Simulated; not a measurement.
# V2SrSb2, PBE: a self-consistent calculation at fixed positions

Program: an electronic-structure code (development build), plane waves with its own PAW datasets. The cell is a known structure type with other elements put in, at an estimated volume. It was generated, and needn't be a real material.

## Input

Lengths are in Å, energies in eV and positions fractional. Keys for the starting density, mixing and convergence are left out.

```yaml
crystal:
  lattice:
    - [2.23724318, 3.87501537, 0.0]
    - [-2.23724318, 3.87501537, 0.0]
    - [0.0, 0.0, 7.6722541]
  atoms:
    - { symbol: V, position: [0.3333, 0.3334, 0.6311], spin: 2, spin_axis: [1.0, 0.0, 0.0] }
    - { symbol: V, position: [0.6667, 0.6666, 0.3689], spin: 2, spin_axis: [-0.5, 0.86602, 0.0] }
    - { symbol: Sr, position: [0.0, 0.0, 0.0] }
    - { symbol: Sb, position: [0.3333, 0.3334, 0.2688] }
    - { symbol: Sb, position: [0.6667, 0.6666, 0.7312] }
kpoints:
  mp_grid: { grid: [5, 5, 3], shift: [0.0, 0.0, 0.5] }
magnetization:
  noncollinear: true
  spin_orbit: false
scf:
  occupations: { method: cold, width: 0.2653 }
hamiltonian:
  pseudopotentials: { kind: paw }
  xc: pbe
basis:
  ecutwfc: 420
```

## Result

- Free energy: -22338.6506 eV per cell, -4467.7301 eV per atom (its zero depends on the PAW datasets)
- Energy extrapolated to zero smearing: -22338.6486 eV per cell
- Valence electrons: 66
- k-points at the start of the run: 24
- Spin: spinor wavefunctions
- Total spin moment of the cell: about (0.0, 0.0, 0.0) μB

Electrons near each atom are the smooth valence density's integral over a sphere (radii in Å: V 1.40, Sr 1.40, Sb 1.40). The spheres may overlap, only waves up to 11 Å⁻¹ are summed, and the values aren't ionic charges. The spin moments are the program's own, under a smooth weight round each atom that overlaps its neighbours', so an atom can show some of a neighbour's spin and they needn't add up to the total.

| Atom | Electrons | Spin moment (x, y, z), μB |
|---|---|---|
| V 1 | 11.95 | 1.65, -0.95, 0.00 |
| V 2 | 11.95 | -1.65, 0.95, 0.00 |
| Sr 3 | 8.06 | 0.00, 0.00, 0.00 |
| Sb 4 | 13.36 | 0.03, -0.01, 0.00 |
| Sb 5 | 13.36 | -0.03, 0.01, 0.00 |

Long-wave Fourier components of the smooth valence density, as its integral over the cell times exp(-iG·r), in electrons:

| h k l | d, Å | Re | Im |
|---|---|---|---|
| 0 0 1 | 7.672 | -10.9 | 0.00 |
| 0 1 0 | 3.875 | -14.5 | 0.00 |
| 1 0 0 | 3.875 | -14.5 | 0.00 |
| 1 1 0 | 3.875 | -14.5 | 0.00 |
| 0 0 2 | 3.836 | -16.3 | 0.00 |
| 0 1 1 | 3.459 | 7.23 | 0.00 |
| 0 1 -1 | 3.459 | 18.2 | 0.00 |
| 1 1 1 | 3.459 | 18.2 | 0.00 |
| 1 1 -1 | 3.459 | 7.22 | 0.00 |
| 1 0 1 | 3.459 | 7.22 | 0.00 |
| 1 0 -1 | 3.459 | 18.2 | 0.00 |
| 0 1 2 | 2.726 | 2.63 | 0.00 |
| 0 1 -2 | 2.726 | 22.7 | 0.00 |
| 1 0 2 | 2.726 | 2.61 | 0.00 |

This state isn't known to be the ground state.
